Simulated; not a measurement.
# ErNH4Cr2, PBE: a self-consistent calculation at fixed positions

Program: an electronic-structure code (development build), plane waves with its own PAW datasets. The cell is a stack of two films. It was generated, and needn't be a real material.

## Input

Lengths are in Å, energies in eV and positions fractional. Keys for the starting density, mixing and convergence are left out.

```yaml
crystal:
  lattice:
    - [2.923033, 0.027273, -0.002415]
    - [0.787712, -2.794028, 0.051912]
    - [-0.005714, -0.134425, 7.387086]
  atoms:
    - { symbol: Er, position: [0.714518, 0.406277, 0.114858] }
    - { symbol: "N", position: [0.992111, 0.776276, 0.323057] }
    - { symbol: H, position: [0.786853, 0.015509, 0.66711] }
    - { symbol: H, position: [0.322434, 0.474018, 0.867396] }
    - { symbol: H, position: [0.306724, 0.487265, 0.639176] }
    - { symbol: H, position: [0.812488, 0.987654, 0.871766] }
    - { symbol: Cr, position: [0.296281, 0.033911, 0.53757] }
    - { symbol: Cr, position: [0.769966, 0.489488, 0.759408] }
kpoints:
  mp_grid: { grid: [6, 6, 3], shift: [0.5, 0.0, 0.5] }
magnetization:
  spin_polarized: false
scf:
  occupations: { method: fermi_dirac }
  lower_state_search: "off"
hamiltonian:
  pseudopotentials: { kind: paw }
  xc: pbe
basis:
  ecutwfc: 420
```

## Result

- Free energy: -19286.9100 eV per cell, -2410.8637 eV per atom (its zero depends on the PAW datasets)
- Energy extrapolated to zero smearing: -19286.6603 eV per cell
- Valence electrons: 59
- k-points at the start of the run: 54
- Spin: not polarised

Electrons near each atom are the smooth valence density's integral over a sphere (radii in Å: Er 1.40, N 1.02, H 0.66, Cr 1.40). The spheres may overlap, only waves up to 11 Å⁻¹ are summed, and the values aren't ionic charges.

| Atom | Electrons |
|---|---|
| Er 1 | 20.50 |
| N 2 | 4.74 |
| H 3 | 0.88 |
| H 4 | 0.79 |
| H 5 | 0.88 |
| H 6 | 0.77 |
| Cr 7 | 14.03 |
| Cr 8 | 14.83 |

Long-wave Fourier components of the smooth valence density, as its integral over the cell times exp(-iG·r), in electrons:

| h k l | d, Å | Re | Im |
|---|---|---|---|
| 0 0 1 | 7.383 | 1.48 | 1.29 |
| 0 0 2 | 3.692 | -2.11 | -16.6 |
| 1 0 0 | 2.821 | -1.43 | 14.3 |
| 0 1 0 | 2.800 | -11.4 | -7.22 |
| 0 1 1 | 2.651 | -18.1 | -4.83 |
| 1 0 -1 | 2.645 | -3.13 | 18.7 |
| 1 0 1 | 2.625 | 0.99 | 17.8 |
| 0 1 -1 | 2.586 | -15.8 | -5.37 |
| 0 0 3 | 2.461 | -11.6 | -11.3 |
| 1 1 0 | 2.314 | 5.52 | -18.0 |
| 0 1 2 | 2.272 | 3.19 | 2.56 |
| 1 0 -2 | 2.254 | -11.6 | -18.0 |
| 1 0 2 | 2.229 | 2.23 | -6.76 |
| 1 1 1 | 2.221 | 14.0 | -7.45 |

This state isn't known to be the ground state.
